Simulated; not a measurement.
# Pt3Ti3Ge3, PBE with spin-orbit coupling: a self-consistent calculation at fixed positions

Program: an electronic-structure code (development build), plane waves with its own PAW datasets. The cell is a known structure type with other elements put in, then strained and with its atoms displaced. It was generated, and needn't be a real material.

## Input

Lengths are in Å, energies in eV and positions fractional. Keys for the starting density, mixing and convergence are left out.

```yaml
crystal:
  lattice:
    - [6.832452, 0.001322, 0.003869]
    - [-3.415081, 5.91705, -0.002031]
    - [0.002168, -6.2e-05, 3.83123]
  atoms:
    - { symbol: Pt, position: [0.24037, 0.993032, 0.443006] }
    - { symbol: Pt, position: [0.768686, 0.733563, 0.486969] }
    - { symbol: Pt, position: [0.966779, 0.226562, 0.452809] }
    - { symbol: Ti, position: [0.563007, 0.986106, 0.944342] }
    - { symbol: Ti, position: [0.421011, 0.401371, 0.982081] }
    - { symbol: Ti, position: [0.965034, 0.596807, 0.009948] }
    - { symbol: Ge, position: [0.31812, 0.682983, 0.513221] }
    - { symbol: Ge, position: [0.682741, 0.346569, 0.43844] }
    - { symbol: Ge, position: [0.039347, 0.015534, 0.061227] }
kpoints:
  mp_grid: { grid: [3, 3, 5], shift: [0.0, 0.0, 0.5] }
magnetization:
  noncollinear: true
  spin_orbit: true
scf:
  occupations: { method: fermi_dirac }
hamiltonian:
  pseudopotentials: { kind: paw_fr }
  xc: pbe
basis:
  ecutwfc: 420
```

## Result

- Free energy: -58060.3610 eV per cell, -6451.1512 eV per atom (its zero depends on the PAW datasets)
- Energy extrapolated to zero smearing: -58060.2574 eV per cell
- Valence electrons: 132
- k-points at the start of the run: 23
- Spin: spinor wavefunctions, with every site's spin moment under 0.01 μB

Electrons near each atom are the smooth valence density's integral over a sphere (radii in Å: Pt 1.40, Ti 1.40, Ge 1.40). The spheres may overlap, only waves up to 11 Å⁻¹ are summed, and the values aren't ionic charges.

| Atom | Electrons |
|---|---|
| Pt 1 | 17.43 |
| Pt 2 | 17.08 |
| Pt 3 | 17.03 |
| Ti 4 | 10.65 |
| Ti 5 | 10.67 |
| Ti 6 | 10.85 |
| Ge 7 | 13.11 |
| Ge 8 | 13.42 |
| Ge 9 | 14.08 |

Long-wave Fourier components of the smooth valence density, as the integral over the cell of the density times exp(-iG·r), in electrons:

| h k l | d, Å | Re | Im |
|---|---|---|---|
| 1 0 0 | 5.918 | 11.4 | 1.48 |
| 0 1 0 | 5.918 | 9.92 | 1.50 |
| 1 -1 0 | 5.916 | 6.36 | -10.7 |
| 0 0 1 | 3.831 | -23.4 | -13.5 |
| 1 1 0 | 3.417 | 12.2 | -16.2 |
| 2 -1 0 | 3.416 | 12.2 | 3.95 |
| 1 -2 0 | 3.416 | 2.77 | -1.66 |
| 1 0 1 | 3.218 | -1.22 | -13.6 |
| 1 -1 1 | 3.217 | -0.90 | -6.18 |
| 0 1 -1 | 3.216 | 8.10 | 1.23 |
| 0 1 1 | 3.216 | -3.82 | -6.88 |
| 1 0 -1 | 3.215 | -2.01 | 6.05 |
| 1 -1 -1 | 3.214 | 12.8 | 2.34 |
| 2 0 0 | 2.959 | -0.09 | 5.03 |

This state isn't known to be the ground state.
